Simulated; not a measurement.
# Ga4La4Br9, a composed functional: a self-consistent calculation at fixed positions

Program: an electronic-structure code (development build), plane waves with its own PAW datasets. The system is an isolated atom, molecule or cluster in a periodic box.

## Input

Lengths are in Å, energies in eV and positions fractional. Keys for the starting density, mixing and convergence are left out.

```yaml
crystal:
  lattice:
    - [18.795788, 0.0, 0.0]
    - [0.0, 17.674121, 0.0]
    - [0.0, 0.0, 17.599389]
  atoms:
    - { symbol: Ga, position: [0.267242872, 0.514146676, 0.502604958] }
    - { symbol: La, position: [0.378581909, 0.415126709, 0.415874286] }
    - { symbol: Br, position: [0.383795062, 0.530108419, 0.285409916] }
    - { symbol: Ga, position: [0.488653467, 0.315120249, 0.334821092] }
    - { symbol: Br, position: [0.370979138, 0.30021976, 0.54749263] }
    - { symbol: La, position: [0.38997058, 0.599403343, 0.583368221] }
    - { symbol: Br, position: [0.393907619, 0.715796881, 0.451563329] }
    - { symbol: Ga, position: [0.510867156, 0.685035574, 0.663025133] }
    - { symbol: La, position: [0.621622286, 0.583806397, 0.58162001] }
    - { symbol: La, position: [0.609741902, 0.4007021, 0.418386054] }
    - { symbol: Br, position: [0.628006695, 0.698611357, 0.449480667] }
    - { symbol: Br, position: [0.499068399, 0.500653196, 0.500361038] }
    - { symbol: Br, position: [0.615041915, 0.516586802, 0.285930487] }
    - { symbol: Ga, position: [0.732757128, 0.485661931, 0.498189344] }
    - { symbol: Br, position: [0.384617164, 0.486310633, 0.714590084] }
    - { symbol: Br, position: [0.616301504, 0.471303499, 0.711105379] }
    - { symbol: Br, position: [0.604210369, 0.284203119, 0.548253183] }
kpoints:
  mp_grid: { grid: [1, 1, 1], shift: [0.0, 0.0, 0.0] }
magnetization:
  spin_polarized: false
scf:
  occupations: { method: gaussian, width: 0.0253 }
  lower_state_search: "off"
hamiltonian:
  pseudopotentials: { kind: paw }
  xc: { exchange: { rpw86: 0.73, rpbe: 0.27 }, correlation: pbe }
basis:
  ecutwfc: 420
```

## Result

- Free energy: -65705.7482 eV per cell, -3865.0440 eV per atom (its zero depends on the PAW datasets)
- Energy extrapolated to zero smearing: -65705.7410 eV per cell
- Valence electrons: 159
- k-points at the start of the run: 1
- Spin: not polarised

Electrons near each atom are the smooth valence density's integral over a sphere (radii in Å: Ga 1.40, La 1.40, Br 1.40). The spheres may overlap, only waves up to 11 Å⁻¹ are summed, and the values aren't ionic charges.

| Atom | Electrons |
|---|---|
| Ga 1 | 11.62 |
| La 2 | 8.13 |
| Br 3 | 5.97 |
| Ga 4 | 11.63 |
| Br 5 | 5.97 |
| La 6 | 8.14 |
| Br 7 | 5.97 |
| Ga 8 | 11.63 |
| La 9 | 8.14 |
| La 10 | 8.13 |
| Br 11 | 5.97 |
| Br 12 | 6.13 |
| Br 13 | 5.97 |
| Ga 14 | 11.63 |
| Br 15 | 5.98 |
| Br 16 | 5.98 |
| Br 17 | 5.97 |

Long-wave Fourier components of the smooth valence density, as its integral over the cell times exp(-iG·r), in electrons:

| h k l | d, Å | Re | Im |
|---|---|---|---|
| 1 0 0 | 18.796 | -108 | -0.18 |
| 0 1 0 | 17.674 | -112 | 0.15 |
| 0 0 1 | 17.599 | -114 | -0.23 |
| 1 1 0 | 12.876 | 70.8 | -0.08 |
| 1 -1 0 | 12.876 | 69.4 | 0.12 |
| 1 0 1 | 12.847 | 71.1 | 0.19 |
| 1 0 -1 | 12.847 | 73.7 | -0.26 |
| 0 1 1 | 12.471 | 60.1 | -0.01 |
| 0 1 -1 | 12.471 | 97.1 | -0.14 |
| 1 1 1 | 10.392 | -26.3 | 0.37 |
| 1 1 -1 | 10.392 | -64.7 | 0.13 |
| 1 -1 1 | 10.392 | -61.9 | -0.25 |
| 1 -1 -1 | 10.392 | -25.7 | 0.41 |
| 2 0 0 | 9.398 | 17.0 | 0.19 |

This state isn't known to be the ground state.
